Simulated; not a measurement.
# Se4CrNb2, PBE +U: a self-consistent calculation at fixed positions

Program: an electronic-structure code (development build), plane waves with its own PAW datasets. The cell matches entry 1527788 of the Crystallography Open Database, at 1.049 times its volume per atom.

## Input

Lengths are in Å, energies in eV and positions fractional. Keys for the starting density, mixing and convergence are left out.

```yaml
crystal:
  lattice:
    - [0.0, 3.53689, 0.0]
    - [4.03804, -1.768445, 5.582963]
    - [3.089592, 0.0, -5.582963]
  atoms:
    - { symbol: Se, position: [0.6353, 0.2706, 0.9746] }
    - { symbol: Se, position: [0.3647, 0.7294, 0.0254] }
    - { symbol: Cr, position: [0.0, 0.0, 0.0], spin: 3.0 }
    - { symbol: Se, position: [0.899, 0.798, 0.554] }
    - { symbol: Se, position: [0.101, 0.202, 0.446] }
    - { symbol: Nb, position: [0.2575, 0.515, 0.32], spin: 1.0 }
    - { symbol: Nb, position: [0.7425, 0.485, 0.68], spin: -1.0 }
kpoints:
  mp_grid: { grid: [5, 3, 3], shift: [0.5, 0.0, 0.5] }
magnetization:
  spin_polarized: true
scf:
  occupations: { method: fermi_dirac }
hamiltonian:
  pseudopotentials: { kind: paw }
  xc: pbe
  hubbard:
    projectors: all-electron-ortho-atomic
    sites:
      - { species: Cr, l: d, u_eff: 6.95 }
      - { species: Nb, l: d, u_eff: 2.71 }
      - { species: Se, l: p, u_eff: 0.0 }
    v: [{ species: [Cr, Se], l: [d, p], v: 1.43, r_cut: 3.099 }]
basis:
  ecutwfc: 420
```

## Result

- Free energy: -34355.1618 eV per cell, -4907.8803 eV per atom (its zero depends on the PAW datasets)
- Energy extrapolated to zero smearing: -34355.1358 eV per cell
- Valence electrons: 104
- k-points at the start of the run: 23
- Spin: collinear
- Total spin moment of the cell: about 3.3 μB

Electrons near each atom are the smooth valence density's integral over a sphere (radii in Å: Se 1.40, Cr 1.40, Nb 1.40). The spheres may overlap, only waves up to 11 Å⁻¹ are summed, and the values aren't ionic charges. The spin moments are the program's own, from other spheres that don't overlap.

| Atom | Electrons | Spin moment, μB |
|---|---|---|
| Se 1 | 15.15 | -0.13 |
| Se 2 | 15.15 | -0.12 |
| Cr 3 | 13.19 | 3.64 |
| Se 4 | 15.25 | -0.05 |
| Se 5 | 15.25 | -0.03 |
| Nb 6 | 11.32 | 0.15 |
| Nb 7 | 11.32 | -0.39 |

Long-wave Fourier components of the smooth valence density, as its integral over the cell times exp(-iG·r), in electrons:

| h k l | d, Å | Re | Im |
|---|---|---|---|
| 0 1 0 | 6.236 | -4.38 | 0.00 |
| 0 0 1 | 5.775 | 4.40 | 0.00 |
| 0 1 -1 | 5.583 | 12.4 | 0.00 |
| 0 1 1 | 3.551 | 4.88 | 0.01 |
| 0 2 -1 | 3.418 | 7.40 | 0.00 |
| 1 0 0 | 3.403 | 12.8 | 0.00 |
| 1 -1 0 | 3.403 | 12.7 | 0.00 |
| 0 1 -2 | 3.188 | 1.63 | -0.01 |
| 0 2 0 | 3.118 | -16.6 | 0.00 |
| 1 0 -1 | 3.093 | -1.85 | -0.01 |
| 1 -1 1 | 3.093 | -1.85 | 0.01 |
| 0 0 2 | 2.888 | 37.7 | 0.00 |
| 1 0 1 | 2.793 | -37.8 | 0.00 |
| 1 -1 -1 | 2.793 | -37.8 | 0.00 |

This state isn't known to be the ground state.
